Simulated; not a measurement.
# W4Zr2, HSE06: a self-consistent calculation at fixed positions

Program: an electronic-structure code (development build), plane waves with its own PAW datasets. The cell is strained, with displaced atoms. It was generated, and needn't be a real material.

## Input

Lengths are in Å, energies in eV and positions fractional. Keys for the starting density, mixing and convergence are left out.

```yaml
crystal:
  lattice:
    - [0.046486, 3.87015, 3.814]
    - [3.869222, 0.020754, 3.839732]
    - [3.826205, 3.852865, 0.063771]
  atoms:
    - { symbol: W, position: [0.585887, 0.67011, 0.655268] }
    - { symbol: W, position: [0.142019, 0.578904, 0.661355] }
    - { symbol: W, position: [0.652675, 0.64177, 0.094389] }
    - { symbol: W, position: [0.640241, 0.143802, 0.579387] }
    - { symbol: Zr, position: [0.946502, 0.980184, 0.036924] }
    - { symbol: Zr, position: [0.259419, 0.207114, 0.259423] }
kpoints:
  mp_grid: { grid: [3, 2, 3], shift: [0, 0, 0] }
magnetization:
  spin_polarized: false
scf:
  occupations: { method: gaussian, width: 0.014 }
hamiltonian:
  pseudopotentials: { kind: paw }
  xc: hse06
basis:
  ecutwfc: 420
```

## Result

The hybrid ran on the mesh above. Its free energy and density were then corrected to a 4×4×4 mesh, by adding the change that a PBE run showed between the two meshes.

- Free energy: -49913.4910 eV per cell, -8318.9152 eV per atom (its zero depends on the PAW datasets)
- Valence electrons: 80
- k-points at the start of the run: 10
- Spin: not polarised

Electrons near each atom are the smooth valence density's integral over a sphere (radii in Å: W 1.40, Zr 1.40). The spheres may overlap, only waves up to 11 Å⁻¹ are summed, and the values aren't ionic charges.

| Atom | Electrons |
|---|---|
| W 1 | 12.67 |
| W 2 | 12.66 |
| W 3 | 12.80 |
| W 4 | 12.70 |
| Zr 5 | 10.02 |
| Zr 6 | 9.98 |

Long-wave Fourier components of the smooth valence density, as its integral over the cell times exp(-iG·r), in electrons:

| h k l | d, Å | Re | Im |
|---|---|---|---|
| 1 1 1 | 4.465 | -6.54 | -5.62 |
| 0 1 0 | 4.433 | -3.45 | 6.74 |
| 1 0 0 | 4.393 | -7.30 | 7.95 |
| 0 0 1 | 4.367 | -3.93 | 5.97 |
| 1 0 1 | 3.851 | 5.26 | 1.35 |
| 0 1 1 | 3.824 | -5.97 | -1.47 |
| 1 1 0 | 3.794 | -3.27 | 1.79 |
| 1 2 1 | 2.725 | 10.2 | 7.76 |
| 2 1 1 | 2.716 | 9.39 | 2.39 |
| 1 1 2 | 2.714 | 10.2 | 2.87 |
| 1 -1 0 | 2.712 | 9.52 | 4.53 |
| 0 1 -1 | 2.689 | 9.52 | 10.4 |
| 1 0 -1 | 2.662 | 8.66 | 4.56 |
| 2 1 2 | 2.329 | 7.78 | -12.9 |

This state isn't known to be the ground state.
